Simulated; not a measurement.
# C16Zr16, a composed functional: a self-consistent calculation at fixed positions

Program: an electronic-structure code (development build), plane waves with its own PAW datasets. The cell is strained, with displaced atoms. It was generated, and needn't be a real material.

## Input

Lengths are in Å, energies in eV and positions fractional. Keys for the starting density, mixing and convergence are left out.

```yaml
crystal:
  lattice:
    - [-4.371487, 9.307423, 4.461893]
    - [4.721307, 4.849601, -0.041959]
    - [0.150381, 4.741179, -4.486447]
  atoms:
    - { symbol: C, position: [0.002059, 0.999466, 0.001777] }
    - { symbol: C, position: [0.00571, 0.486868, 0.50851] }
    - { symbol: C, position: [0.252272, 0.254438, 0.736426] }
    - { symbol: C, position: [0.243373, 0.752892, 0.254394] }
    - { symbol: C, position: [0.493227, 0.507687, 0.50292] }
    - { symbol: C, position: [0.498347, 0.992324, 0.502875] }
    - { symbol: C, position: [0.500628, 0.989902, 0.991679] }
    - { symbol: C, position: [0.497212, 0.502317, 0.001394] }
    - { symbol: C, position: [0.750425, 0.754473, 0.253211] }
    - { symbol: C, position: [0.755328, 0.249412, 0.253244] }
    - { symbol: C, position: [0.751337, 0.237772, 0.760193] }
    - { symbol: C, position: [0.750218, 0.748557, 0.76587] }
    - { symbol: C, position: [0.99243, 0.500467, 0.994067] }
    - { symbol: C, position: [0.995643, 0.994865, 0.516781] }
    - { symbol: C, position: [0.255432, 0.753747, 0.733875] }
    - { symbol: C, position: [0.251168, 0.257639, 0.246617] }
    - { symbol: Zr, position: [0.375795, 0.870021, 0.378028] }
    - { symbol: Zr, position: [0.379183, 0.369735, 0.876129] }
    - { symbol: Zr, position: [0.62793, 0.1114, 0.141981] }
    - { symbol: Zr, position: [0.626984, 0.624519, 0.61541] }
    - { symbol: Zr, position: [0.875747, 0.374337, 0.878584] }
    - { symbol: Zr, position: [0.875806, 0.885856, 0.86436] }
    - { symbol: Zr, position: [0.872876, 0.870902, 0.386829] }
    - { symbol: Zr, position: [0.875109, 0.385277, 0.365221] }
    - { symbol: Zr, position: [0.119558, 0.613508, 0.637013] }
    - { symbol: Zr, position: [0.129916, 0.111375, 0.631176] }
    - { symbol: Zr, position: [0.121551, 0.114972, 0.12718] }
    - { symbol: Zr, position: [0.125559, 0.621758, 0.130299] }
    - { symbol: Zr, position: [0.375516, 0.37069, 0.387366] }
    - { symbol: Zr, position: [0.373559, 0.86767, 0.886151] }
    - { symbol: Zr, position: [0.615531, 0.619374, 0.131603] }
    - { symbol: Zr, position: [0.627497, 0.122058, 0.627537] }
kpoints:
  mp_grid: { grid: [2, 3, 4], shift: [0.0, 0.0, 0.5] }
magnetization:
  spin_polarized: false
scf:
  occupations: { method: fermi_dirac }
  lower_state_search: "off"
hamiltonian:
  pseudopotentials: { kind: paw }
  xc: { exchange: { rpbe: 0.69, b88: 0.31 }, correlation: vwn5 }
total_charge: 2
basis:
  ecutwfc: 420
```

## Result

- Free energy: -71973.6709 eV per cell, -2249.1772 eV per atom (its zero depends on the PAW datasets)
- Energy extrapolated to zero smearing: -71973.5797 eV per cell
- Valence electrons: 254
- k-points at the start of the run: 12
- Spin: not polarised

Electrons near each atom are the smooth valence density's integral over a sphere (radii in Å: C 1.06, Zr 1.40). The spheres may overlap, only waves up to 11 Å⁻¹ are summed, and the values aren't ionic charges.

| Atom | Electrons |
|---|---|
| C 1 | 3.96 |
| C 2 | 3.96 |
| C 3 | 3.99 |
| C 4 | 3.97 |
| C 5 | 4.03 |
| C 6 | 3.96 |
| C 7 | 3.98 |
| C 8 | 3.94 |
| C 9 | 3.99 |
| C 10 | 3.97 |
| C 11 | 3.95 |
| C 12 | 3.95 |
| C 13 | 4.00 |
| C 14 | 3.99 |
| C 15 | 3.97 |
| C 16 | 3.92 |
| Zr 17 | 10.48 |
| Zr 18 | 10.40 |
| Zr 19 | 10.39 |
| Zr 20 | 10.38 |
| Zr 21 | 10.45 |
| Zr 22 | 10.53 |
| Zr 23 | 10.37 |
| Zr 24 | 10.39 |
| Zr 25 | 10.45 |
| Zr 26 | 10.43 |
| Zr 27 | 10.35 |
| Zr 28 | 10.36 |
| Zr 29 | 10.46 |
| Zr 30 | 10.43 |
| Zr 31 | 10.43 |
| Zr 32 | 10.40 |

Long-wave Fourier components of the smooth valence density, as its integral over the cell times exp(-iG·r), in electrons:

| h k l | d, Å | Re | Im |
|---|---|---|---|
| 1 0 0 | 10.435 | -0.03 | 0.14 |
| 1 1 1 | 5.751 | -0.15 | -2.13 |
| 0 1 0 | 5.596 | 0.79 | 1.59 |
| 0 1 1 | 5.428 | 1.01 | 0.51 |
| 0 0 1 | 5.398 | -1.58 | 0.61 |
| 1 1 0 | 5.361 | 0.48 | -0.12 |
| 2 0 0 | 5.218 | 1.03 | 1.19 |
| 1 0 1 | 5.203 | 1.68 | 1.33 |
| 2 1 1 | 4.719 | 0.00 | -1.90 |
| 1 -1 0 | 4.591 | 0.03 | 1.68 |
| 1 0 -1 | 4.470 | 0.18 | -1.78 |
| 1 -1 -1 | 4.226 | -1.88 | -0.66 |
| 2 1 0 | 4.225 | -1.30 | -0.07 |
| 2 0 1 | 4.155 | 0.06 | 0.62 |

This state isn't known to be the ground state.
